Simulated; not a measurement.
# La2Ni2As2O2, PBE0: a self-consistent calculation at fixed positions

Program: an electronic-structure code (development build), plane waves with its own PAW datasets. The cell is a known structure type with other elements put in, at an estimated volume. It was generated, and needn't be a real material.

## Input

Lengths are in Å, energies in eV and positions fractional. Keys for the starting density, mixing and convergence are left out.

```yaml
crystal:
  lattice:
    - [4.066227, 0.0, 0.0]
    - [0.0, 4.066227, 0.0]
    - [0.0, 0.0, 8.807825]
  atoms:
    - { symbol: La, position: [0.25, 0.25, 0.14154] }
    - { symbol: La, position: [0.75, 0.75, 0.85846] }
    - { symbol: Ni, position: [0.75, 0.25, 0.5] }
    - { symbol: Ni, position: [0.25, 0.75, 0.5] }
    - { symbol: As, position: [0.25, 0.25, 0.6512] }
    - { symbol: As, position: [0.75, 0.75, 0.3488] }
    - { symbol: O, position: [0.75, 0.25, 0.0] }
    - { symbol: O, position: [0.25, 0.75, 0.0] }
kpoints:
  mp_grid: { grid: [3, 3, 1], shift: [0, 0, 0] }
magnetization:
  spin_polarized: false
scf:
  occupations: { method: fermi_dirac }
hamiltonian:
  pseudopotentials: { kind: paw }
  xc: pbe0
basis:
  ecutwfc: 420
```

## Result

The hybrid ran on the mesh above. Its free energy and density were then corrected to a 5×5×2 mesh, by adding the change that a PBE run showed between the two meshes.

- Free energy: -35041.3812 eV per cell, -4380.1726 eV per atom (its zero depends on the PAW datasets)
- Valence electrons: 100
- k-points at the start of the run: 3
- Spin: not polarised

Electrons near each atom are the smooth valence density's integral over a sphere (radii in Å: La 1.40, Ni 1.38, As 1.40, O 0.95). The spheres may overlap, only waves up to 11 Å⁻¹ are summed, and the values aren't ionic charges.

| Atom | Electrons |
|---|---|
| La 1 | 8.23 |
| La 2 | 8.23 |
| Ni 3 | 17.65 |
| Ni 4 | 17.65 |
| As 5 | 14.13 |
| As 6 | 14.13 |
| O 7 | 5.75 |
| O 8 | 5.75 |

Long-wave Fourier components of the smooth valence density, as its integral over the cell times exp(-iG·r), in electrons:

| h k l | d, Å | Re | Im |
|---|---|---|---|
| 0 0 1 | 8.808 | -27.5 | 0.00 |
| 0 0 2 | 4.404 | 31.6 | 0.00 |
| 0 1 1 | 3.692 | 10.1 | 0.00 |
| 0 1 -1 | 3.692 | -10.1 | 0.00 |
| 1 0 1 | 3.692 | 10.1 | 0.00 |
| 1 0 -1 | 3.692 | -10.1 | 0.00 |
| 0 1 2 | 2.987 | -26.7 | 0.00 |
| 0 1 -2 | 2.987 | 26.7 | 0.00 |
| 1 0 2 | 2.987 | -26.7 | 0.00 |
| 1 0 -2 | 2.987 | 26.7 | 0.00 |
| 0 0 3 | 2.936 | -5.80 | 0.00 |
| 1 1 0 | 2.875 | 8.73 | 0.00 |
| 1 -1 0 | 2.875 | -8.73 | 0.00 |
| 1 1 1 | 2.733 | -10.8 | 0.00 |

This state isn't known to be the ground state.
